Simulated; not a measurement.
# TeCd, PBE: a self-consistent calculation at fixed positions

Program: an electronic-structure code (development build), plane waves with its own PAW datasets. The system is an isolated atom, molecule or cluster in a periodic box.

## Input

Lengths are in Å, energies in eV and positions fractional. Keys for the starting density, mixing and convergence are left out.

```yaml
crystal:
  lattice:
    - [12.73504, 0.0, 0.0]
    - [0.0, 8.984257, 0.0]
    - [0.0, 0.0, 9.495191]
  atoms:
    - { symbol: Te, position: [0.310193, 0.530043, 0.063993] }
    - { symbol: Cd, position: [0.07319, 0.556991, 0.195827] }
kpoints:
  mp_grid: { grid: [1, 1, 1], shift: [0.0, 0.0, 0.0] }
magnetization:
  spin_polarized: false
scf:
  occupations: { method: fermi_dirac }
  lower_state_search: "off"
hamiltonian:
  pseudopotentials: { kind: paw }
  xc: pbe
basis:
  ecutwfc: 420
```

## Result

- Free energy: -15231.6340 eV per cell, -7615.8170 eV per atom (its zero depends on the PAW datasets)
- Energy extrapolated to zero smearing: -15231.4667 eV per cell
- Valence electrons: 36
- k-points at the start of the run: 1
- Spin: not polarised

Electrons near each atom are the smooth valence density's integral over a sphere (radii in Å: Te 1.40, Cd 1.40). The spheres may overlap, only waves up to 11 Å⁻¹ are summed, and the values aren't ionic charges.

| Atom | Electrons |
|---|---|
| Te 1 | 13.86 |
| Cd 2 | 18.52 |

Long-wave Fourier components of the smooth valence density, as its integral over the cell times exp(-iG·r), in electrons:

| h k l | d, Å | Re | Im |
|---|---|---|---|
| 1 0 0 | 12.735 | 11.5 | -23.1 |
| 0 0 1 | 9.495 | 20.2 | -23.7 |
| 0 1 0 | 8.984 | -32.3 | 9.41 |
| 1 0 1 | 7.612 | -12.4 | -28.7 |
| 1 0 -1 | 7.612 | 13.6 | -1.80 |
| 1 1 0 | 7.341 | -4.81 | 25.6 |
| 1 -1 0 | 7.341 | -15.6 | 16.1 |
| 0 1 1 | 6.526 | -11.3 | 25.9 |
| 0 1 -1 | 6.526 | -25.3 | -16.8 |
| 2 0 0 | 6.367 | 0.57 | -4.67 |
| 1 1 1 | 5.808 | 19.3 | 23.3 |
| 1 1 -1 | 5.808 | -14.0 | 6.38 |
| 1 -1 1 | 5.808 | 3.38 | 28.4 |
| 1 -1 -1 | 5.808 | -10.5 | -2.60 |

This state isn't known to be the ground state.
